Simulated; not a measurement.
# Na4Pb2Zn10, BLYP: a self-consistent calculation at fixed positions

Program: an electronic-structure code (development build), plane waves with its own PAW datasets. The cell is disordered. It was generated, and needn't be a real material.

## Input

Lengths are in Å, energies in eV and positions fractional. Keys for the starting density, mixing and convergence are left out.

```yaml
crystal:
  lattice:
    - [6.685799, -0.438514, 0.333548]
    - [-0.256405, 6.465205, 1.040666]
    - [0.143098, 1.213565, 7.79319]
  atoms:
    - { symbol: Na, position: [0.815163, 0.834876, 0.91064] }
    - { symbol: Na, position: [0.900284, 0.17724, 0.530087] }
    - { symbol: Na, position: [0.333343, 0.894855, 0.433278] }
    - { symbol: Na, position: [0.586546, 0.532997, 0.359523] }
    - { symbol: Pb, position: [0.715159, 0.441501, 0.727967] }
    - { symbol: Pb, position: [0.402063, 0.850352, 0.067401] }
    - { symbol: Zn, position: [0.089818, 0.637811, 0.73973] }
    - { symbol: Zn, position: [0.528596, 0.455075, 0.03187] }
    - { symbol: Zn, position: [0.475303, 0.056129, 0.708665] }
    - { symbol: Zn, position: [0.294723, 0.316014, 0.833354] }
    - { symbol: Zn, position: [0.907556, 0.780093, 0.45816] }
    - { symbol: Zn, position: [0.716125, 0.059036, 0.250377] }
    - { symbol: Zn, position: [0.076903, 0.05477, 0.108142] }
    - { symbol: Zn, position: [0.03137, 0.640812, 0.208477] }
    - { symbol: Zn, position: [0.903063, 0.398658, 0.030641] }
    - { symbol: Zn, position: [0.229913, 0.315598, 0.265514] }
kpoints:
  mp_grid: { grid: [3, 3, 3], shift: [0.0, 0.0, 0.0] }
magnetization:
  spin_polarized: false
scf:
  occupations: { method: fermi_dirac }
  lower_state_search: "off"
hamiltonian:
  pseudopotentials: { kind: paw }
  xc: blyp
basis:
  ecutwfc: 420
```

## Result

- Free energy: -63109.4392 eV per cell, -3944.3400 eV per atom (its zero depends on the PAW datasets)
- Energy extrapolated to zero smearing: -63109.3523 eV per cell
- Valence electrons: 184
- k-points at the start of the run: 14
- Spin: not polarised

Electrons near each atom are the smooth valence density's integral over a sphere (radii in Å: Na 1.40, Pb 1.40, Zn 1.40). The spheres may overlap, only waves up to 11 Å⁻¹ are summed, and the values aren't ionic charges.

| Atom | Electrons |
|---|---|
| Na 1 | 8.39 |
| Na 2 | 8.35 |
| Na 3 | 8.38 |
| Na 4 | 8.36 |
| Pb 5 | 12.24 |
| Pb 6 | 12.19 |
| Zn 7 | 11.29 |
| Zn 8 | 11.35 |
| Zn 9 | 11.16 |
| Zn 10 | 11.27 |
| Zn 11 | 11.35 |
| Zn 12 | 11.25 |
| Zn 13 | 11.41 |
| Zn 14 | 11.39 |
| Zn 15 | 11.48 |
| Zn 16 | 11.25 |

Long-wave Fourier components of the smooth valence density, as its integral over the cell times exp(-iG·r), in electrons:

| h k l | d, Å | Re | Im |
|---|---|---|---|
| 0 0 1 | 7.474 | 19.2 | -12.5 |
| 1 0 0 | 6.650 | 8.68 | 3.03 |
| 0 1 0 | 6.191 | -7.10 | -1.69 |
| 0 1 1 | 5.739 | -5.70 | -17.5 |
| 1 0 1 | 5.210 | -7.33 | -17.0 |
| 1 -1 0 | 4.827 | -2.43 | -16.5 |
| 1 0 -1 | 4.757 | 0.40 | 2.04 |
| 1 -1 -1 | 4.434 | -10.9 | 13.1 |
| 1 1 0 | 4.284 | -7.68 | 4.56 |
| 1 1 1 | 4.261 | -6.91 | -17.8 |
| 0 1 -1 | 4.166 | -15.9 | 1.76 |
| 0 1 2 | 3.768 | 3.20 | 4.49 |
| 1 -1 1 | 3.759 | 21.0 | -5.55 |
| 0 0 2 | 3.737 | -11.0 | -5.38 |

This state isn't known to be the ground state.
